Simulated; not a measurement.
# Ta2Al6, r2SCAN: a self-consistent calculation at fixed positions

Program: an electronic-structure code (development build), plane waves with its own PAW datasets. The cell is a slab in vacuum. It was generated, and needn't be a real material.

## Input

Lengths are in Å, energies in eV and positions fractional. Keys for the starting density, mixing and convergence are left out.

```yaml
crystal:
  lattice:
    - [3.950977, 0.0, 0.0]
    - [-1.970863, -4.806544, 0.0]
    - [0.0, 0.0, 23.45405048]
  atoms:
    - { symbol: Ta, position: [0.640322, 0.279235, 0.47843264] }
    - { symbol: Ta, position: [0.748233, 0.615781, 0.63758925] }
    - { symbol: Al, position: [0.042908, 0.119129, 0.40379662] }
    - { symbol: Al, position: [0.184106, 0.439048, 0.56073917] }
    - { symbol: Al, position: [0.356257, 0.703283, 0.44441967] }
    - { symbol: Al, position: [0.549923, 0.117223, 0.60453882] }
    - { symbol: Al, position: [0.696254, 0.544572, 0.36241075] }
    - { symbol: Al, position: [0.014864, 0.907221, 0.5199493] }
kpoints:
  mp_grid: { grid: [5, 4, 1], shift: [0.5, 0.0, 0.0] }
magnetization:
  spin_polarized: false
scf:
  occupations: { method: gaussian, width: 0.0236 }
  lower_state_search: "off"
hamiltonian:
  pseudopotentials: { kind: paw }
  xc: r2scan
efield:
  axis: 3
  dipole_correction: true
  amplitude: -0.167
basis:
  ecutwfc: 500
```

## Result

- Free energy: -23125.7183 eV per cell, -2890.7148 eV per atom (its zero depends on the PAW datasets)
- Energy extrapolated to zero smearing: -23125.7170 eV per cell
- Valence electrons: 44
- k-points at the start of the run: 11
- Spin: not polarised

Electrons near each atom are the smooth valence density's integral over a sphere (radii in Å: Ta 1.40, Al 1.40). The spheres may overlap, only waves up to 11 Å⁻¹ are summed, and the values aren't ionic charges.

| Atom | Electrons |
|---|---|
| Ta 1 | 11.15 |
| Ta 2 | 10.92 |
| Al 3 | 1.99 |
| Al 4 | 2.20 |
| Al 5 | 2.09 |
| Al 6 | 2.12 |
| Al 7 | 1.78 |
| Al 8 | 2.13 |

Long-wave Fourier components of the smooth valence density, as its integral over the cell times exp(-iG·r), in electrons:

| h k l | d, Å | Re | Im |
|---|---|---|---|
| 0 0 1 | 23.454 | -36.0 | 6.40 |
| 0 0 2 | 11.727 | 17.9 | -7.16 |
| 0 0 3 | 7.818 | -1.72 | 1.17 |
| 0 0 4 | 5.864 | -3.91 | 7.52 |
| 0 1 0 | 4.806 | -8.66 | -3.23 |
| 0 1 1 | 4.709 | 1.00 | 0.80 |
| 0 1 -1 | 4.709 | 10.9 | 9.30 |
| 0 0 5 | 4.691 | -0.44 | -13.2 |
| 0 1 2 | 4.447 | 6.94 | -3.54 |
| 0 1 -2 | 4.447 | -6.88 | -14.3 |
| 0 1 3 | 4.095 | -9.93 | 8.88 |
| 0 1 -3 | 4.095 | 0.47 | 14.2 |
| 0 0 6 | 3.909 | 7.70 | 12.7 |
| 0 1 4 | 3.717 | 6.83 | -12.4 |

This state isn't known to be the ground state.
